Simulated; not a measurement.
# Ba2WNiO6, BLYP +U: a self-consistent calculation at fixed positions

Program: an electronic-structure code (development build), plane waves with its own PAW datasets. The cell is strained, with displaced atoms. It was generated, and needn't be a real material.

## Input

Lengths are in Å, energies in eV and positions fractional. Keys for the starting density, mixing and convergence are left out.

```yaml
crystal:
  lattice:
    - [0.050953, 4.060247, 4.121845]
    - [4.047172, 0.047623, 4.125174]
    - [4.023726, 4.04013, 0.071069]
  atoms:
    - { symbol: Ba, position: [0.268433, 0.230678, 0.239565] }
    - { symbol: Ba, position: [0.78975, 0.746009, 0.738807] }
    - { symbol: W, position: [0.002297, 0.995281, 0.011625] }
    - { symbol: Ni, position: [0.502251, 0.499826, 0.496729] }
    - { symbol: O, position: [0.792749, 0.211801, 0.262471] }
    - { symbol: O, position: [0.2682, 0.752334, 0.240516] }
    - { symbol: O, position: [0.284101, 0.768465, 0.746033] }
    - { symbol: O, position: [0.756881, 0.250087, 0.776625] }
    - { symbol: O, position: [0.256543, 0.250645, 0.740791] }
    - { symbol: O, position: [0.753194, 0.745624, 0.224426] }
kpoints:
  mp_grid: { grid: [4, 4, 4], shift: [0.0, 0.0, 0.0] }
magnetization:
  spin_polarized: false
scf:
  occupations: { method: fermi_dirac }
  lower_state_search: "off"
hamiltonian:
  pseudopotentials: { kind: paw }
  xc: blyp
  hubbard: { projectors: atomic, sites: [{ species: Ni, l: d, u_eff: 4.61 }] }
total_charge: -2
basis:
  ecutwfc: 420
```

## Result

- Free energy: -31587.9675 eV per cell, -3158.7968 eV per atom (its zero depends on the PAW datasets)
- Energy extrapolated to zero smearing: -31587.8484 eV per cell
- Valence electrons: 90
- k-points at the start of the run: 36
- Spin: not polarised

Electrons near each atom are the smooth valence density's integral over a sphere (radii in Å: Ba 1.40, W 1.40, Ni 1.38, O 0.95). The spheres may overlap, only waves up to 11 Å⁻¹ are summed, and the values aren't ionic charges.

| Atom | Electrons |
|---|---|
| Ba 1 | 7.53 |
| Ba 2 | 7.54 |
| W 3 | 13.40 |
| Ni 4 | 18.12 |
| O 5 | 5.83 |
| O 6 | 5.80 |
| O 7 | 5.78 |
| O 8 | 5.80 |
| O 9 | 5.76 |
| O 10 | 5.76 |

Eigenvalues of the Hubbard occupation matrices (for one spin):

- Ni 4 3d: 0.69 0.91 0.97 0.97 0.98

Long-wave Fourier components of the smooth valence density, as its integral over the cell times exp(-iG·r), in electrons:

| h k l | d, Å | Re | Im |
|---|---|---|---|
| 1 1 1 | 4.731 | -6.01 | -1.07 |
| 0 1 0 | 4.658 | -3.19 | 0.47 |
| 1 0 0 | 4.652 | -5.03 | -0.17 |
| 0 0 1 | 4.622 | -4.45 | -1.01 |
| 1 1 0 | 4.087 | 24.4 | -1.45 |
| 1 0 1 | 4.026 | 24.3 | -0.08 |
| 0 1 1 | 4.009 | 24.6 | -1.30 |
| 2 1 1 | 2.892 | 17.1 | -4.45 |
| 1 2 1 | 2.889 | 18.3 | -0.86 |
| 1 1 2 | 2.850 | 17.9 | 5.11 |
| 0 1 -1 | 2.845 | 17.4 | 1.72 |
| 1 0 -1 | 2.836 | 17.5 | 1.32 |
| 1 -1 0 | 2.832 | 17.9 | 0.76 |
| 2 2 1 | 2.482 | -2.88 | -1.07 |

This state isn't known to be the ground state.
